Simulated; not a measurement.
# Pb2O7N2F2, PBE: a self-consistent calculation at fixed positions

Program: an electronic-structure code (development build), plane waves with its own PAW datasets. The cell is a slab in vacuum. It was generated, and needn't be a real material.

## Input

Lengths are in Å, energies in eV and positions fractional. Keys for the starting density, mixing and convergence are left out.

```yaml
crystal:
  lattice:
    - [8.035234, 0.0, 0.0]
    - [1.587469, -6.765167, 0.0]
    - [0.0, 0.0, 16.110053]
  atoms:
    - { symbol: Pb, position: [0.668294, 0.608838, 0.209431] }
    - { symbol: Pb, position: [0.225369, 0.917968, 0.044955] }
    - { symbol: O, position: [0.740042, 0.377969, 0.062515] }
    - { symbol: O, position: [0.187574, 0.278011, 0.117697] }
    - { symbol: O, position: [0.562966, 0.006958, 0.153255] }
    - { symbol: O, position: [0.328361, 0.505526, 0.107919] }
    - { symbol: O, position: [0.616827, 0.664058, 0.023438] }
    - { symbol: O, position: [0.366408, 0.26156, 0.014001] }
    - { symbol: "N", position: [0.670566, 0.485599, 0.007747] }
    - { symbol: "N", position: [0.294198, 0.355187, 0.078014] }
    - { symbol: F, position: [0.992165, 0.717758, 0.015355] }
    - { symbol: F, position: [0.946037, 0.024837, 0.123201] }
    - { symbol: O, position: [0.925169, 0.670006, 0.174068] }
kpoints:
  mp_grid: { grid: [3, 3, 1], shift: [0.5, 0.5, 0.0] }
magnetization:
  spin_polarized: false
scf:
  occupations: { method: fermi_dirac }
  lower_state_search: "off"
hamiltonian:
  pseudopotentials: { kind: paw }
  xc: pbe
basis:
  ecutwfc: 420
```

## Result

- Free energy: -30147.3349 eV per cell, -2319.0258 eV per atom (its zero depends on the PAW datasets)
- Energy extrapolated to zero smearing: -30147.0228 eV per cell
- Valence electrons: 94
- k-points at the start of the run: 5
- Spin: not polarised

Electrons near each atom are the smooth valence density's integral over a sphere (radii in Å: Pb 1.40, O 0.95, N 1.02, F 0.96). The spheres may overlap, only waves up to 11 Å⁻¹ are summed, and the values aren't ionic charges.

| Atom | Electrons |
|---|---|
| Pb 1 | 11.74 |
| Pb 2 | 11.61 |
| O 3 | 5.94 |
| O 4 | 5.85 |
| O 5 | 5.17 |
| O 6 | 5.96 |
| O 7 | 5.88 |
| O 8 | 5.84 |
| N 9 | 6.11 |
| N 10 | 6.58 |
| F 11 | 6.50 |
| F 12 | 6.49 |
| O 13 | 5.22 |

Long-wave Fourier components of the smooth valence density, as its integral over the cell times exp(-iG·r), in electrons:

| h k l | d, Å | Re | Im |
|---|---|---|---|
| 0 0 1 | 16.110 | 70.1 | -46.6 |
| 0 0 2 | 8.055 | 25.3 | -53.5 |
| 1 0 0 | 7.823 | -3.26 | 0.72 |
| 1 0 1 | 7.037 | 5.26 | -5.25 |
| 1 0 -1 | 7.037 | -7.27 | -8.59 |
| 0 1 0 | 6.765 | -11.7 | 9.57 |
| 0 1 1 | 6.237 | 0.17 | 10.1 |
| 0 1 -1 | 6.237 | -12.2 | -3.08 |
| 1 1 0 | 5.817 | -3.47 | -7.94 |
| 1 0 2 | 5.612 | -2.44 | -17.4 |
| 1 0 -2 | 5.612 | 4.23 | -14.6 |
| 1 1 1 | 5.471 | -3.64 | 2.34 |
| 1 1 -1 | 5.471 | 6.10 | -8.77 |
| 0 0 3 | 5.370 | 1.65 | -30.2 |

This state isn't known to be the ground state.
